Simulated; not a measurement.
# Ag4Na2, PBE: a self-consistent calculation at fixed positions

Program: an electronic-structure code (development build), plane waves with its own PAW datasets. The cell is a known structure type with other elements put in, at an estimated volume, with no exact symmetry. It was generated, and needn't be a real material.

## Input

Lengths are in Å, energies in eV and positions fractional. Keys for the starting density, mixing and convergence are left out.

```yaml
crystal:
  lattice:
    - [0.00985802, 4.04440929, 4.13529832]
    - [4.01200958, 0.01977044, 4.12538489]
    - [4.04919425, 4.07168154, -0.01741423]
  atoms:
    - { symbol: Ag, position: [0.634711, 0.61987, 0.641803] }
    - { symbol: Ag, position: [0.121851, 0.635423, 0.631639] }
    - { symbol: Ag, position: [0.604082, 0.648354, 0.100516] }
    - { symbol: Ag, position: [0.644237, 0.056238, 0.67374] }
    - { symbol: Na, position: [0.983667, 0.030296, 0.954232] }
    - { symbol: Na, position: [0.226762, 0.271262, 0.237358] }
kpoints:
  mp_grid: { grid: [4, 4, 4], shift: [0.5, 0.0, 0.0] }
magnetization:
  spin_polarized: false
scf:
  occupations: { method: fermi_dirac }
  lower_state_search: "off"
hamiltonian:
  pseudopotentials: { kind: paw }
  xc: pbe
basis:
  ecutwfc: 420
```

## Result

- Free energy: -33334.7335 eV per cell, -5555.7889 eV per atom (its zero depends on the PAW datasets)
- Energy extrapolated to zero smearing: -33334.7079 eV per cell
- Valence electrons: 94
- k-points at the start of the run: 32
- Spin: not polarised

Electrons near each atom are the smooth valence density's integral over a sphere (radii in Å: Ag 1.40, Na 1.40). The spheres may overlap, only waves up to 11 Å⁻¹ are summed, and the values aren't ionic charges.

| Atom | Electrons |
|---|---|
| Ag 1 | 18.07 |
| Ag 2 | 18.06 |
| Ag 3 | 18.13 |
| Ag 4 | 18.18 |
| Na 5 | 8.27 |
| Na 6 | 8.24 |

Long-wave Fourier components of the smooth valence density, as its integral over the cell times exp(-iG·r), in electrons:

| h k l | d, Å | Re | Im |
|---|---|---|---|
| 0 0 1 | 4.731 | -7.31 | 23.4 |
| 1 1 1 | 4.705 | -13.5 | -15.4 |
| 1 0 0 | 4.689 | -12.7 | 16.3 |
| 0 1 0 | 4.673 | -10.1 | 21.0 |
| 1 1 0 | 4.139 | -4.63 | -1.49 |
| 1 0 1 | 4.048 | -13.0 | 2.11 |
| 0 1 1 | 4.025 | -4.70 | 1.12 |
| 0 1 -1 | 2.897 | 15.9 | -7.62 |
| 1 0 -1 | 2.895 | 12.8 | 1.57 |
| 2 1 1 | 2.891 | 12.3 | 8.55 |
| 1 2 1 | 2.876 | 14.1 | -6.11 |
| 1 1 2 | 2.871 | 12.4 | -1.65 |
| 1 -1 0 | 2.838 | 13.8 | 11.2 |
| 1 1 -1 | 2.493 | 21.5 | -19.6 |

This state isn't known to be the ground state.
